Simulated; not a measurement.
# La2PdO4, a composed functional: a self-consistent calculation at fixed positions

Program: an electronic-structure code (development build), plane waves with its own PAW datasets. The cell is a slab in vacuum. It was generated, and needn't be a real material.

## Input

Lengths are in Å, energies in eV and positions fractional. Keys for the starting density, mixing and convergence are left out.

```yaml
crystal:
  lattice:
    - [7.119794, 0.0, 0.0]
    - [2.454636, 5.393836, 0.0]
    - [0.0, 0.0, 15.824579]
  atoms:
    - { symbol: La, position: [0.297067, 0.723214, 0.132295] }
    - { symbol: La, position: [0.701704, 0.020594, 0.14625] }
    - { symbol: Pd, position: [0.994469, 0.375424, 0.14607] }
    - { symbol: O, position: [0.994988, 0.62535, 0.050242] }
    - { symbol: O, position: [0.994458, 0.131378, 0.047798] }
    - { symbol: O, position: [0.508678, 0.892706, 0.041293] }
    - { symbol: O, position: [0.488223, 0.390927, 0.036959] }
kpoints:
  mp_grid: { grid: [3, 4, 1], shift: [0.0, 0.0, 0.0] }
magnetization:
  spin_polarized: false
scf:
  occupations: { method: fermi_dirac, width: 0.0162 }
  lower_state_search: "off"
hamiltonian:
  pseudopotentials: { kind: paw }
  xc: { exchange: slater, correlation: lyp }
basis:
  ecutwfc: 420
```

## Result

- Free energy: -20983.8230 eV per cell, -2997.6890 eV per atom (its zero depends on the PAW datasets)
- Energy extrapolated to zero smearing: -20983.8193 eV per cell
- Valence electrons: 64
- k-points at the start of the run: 7
- Spin: not polarised

Electrons near each atom are the smooth valence density's integral over a sphere (radii in Å: La 1.40, Pd 1.40, O 0.95). The spheres may overlap, only waves up to 11 Å⁻¹ are summed, and the values aren't ionic charges.

| Atom | Electrons |
|---|---|
| La 1 | 8.10 |
| La 2 | 8.06 |
| Pd 3 | 17.04 |
| O 4 | 5.28 |
| O 5 | 5.27 |
| O 6 | 5.30 |
| O 7 | 5.29 |

Long-wave Fourier components of the smooth valence density, as its integral over the cell times exp(-iG·r), in electrons:

| h k l | d, Å | Re | Im |
|---|---|---|---|
| 0 0 1 | 15.825 | 47.4 | -36.2 |
| 0 0 2 | 7.912 | 12.6 | -46.2 |
| 1 0 0 | 6.480 | 11.3 | 0.81 |
| 1 0 1 | 5.997 | 7.23 | -9.76 |
| 1 0 -1 | 5.997 | 5.39 | 9.91 |
| 0 1 0 | 5.394 | -5.04 | -4.80 |
| 1 1 0 | 5.385 | -5.20 | -4.55 |
| 0 0 3 | 5.275 | -12.3 | -29.5 |
| 0 1 1 | 5.105 | -7.15 | 1.32 |
| 0 1 -1 | 5.105 | 0.82 | -6.39 |
| 1 1 1 | 5.098 | -6.75 | 1.76 |
| 1 1 -1 | 5.098 | 1.05 | -6.99 |
| 1 0 2 | 5.013 | -3.77 | -12.6 |
| 1 0 -2 | 5.013 | -4.66 | 10.5 |

This state isn't known to be the ground state.
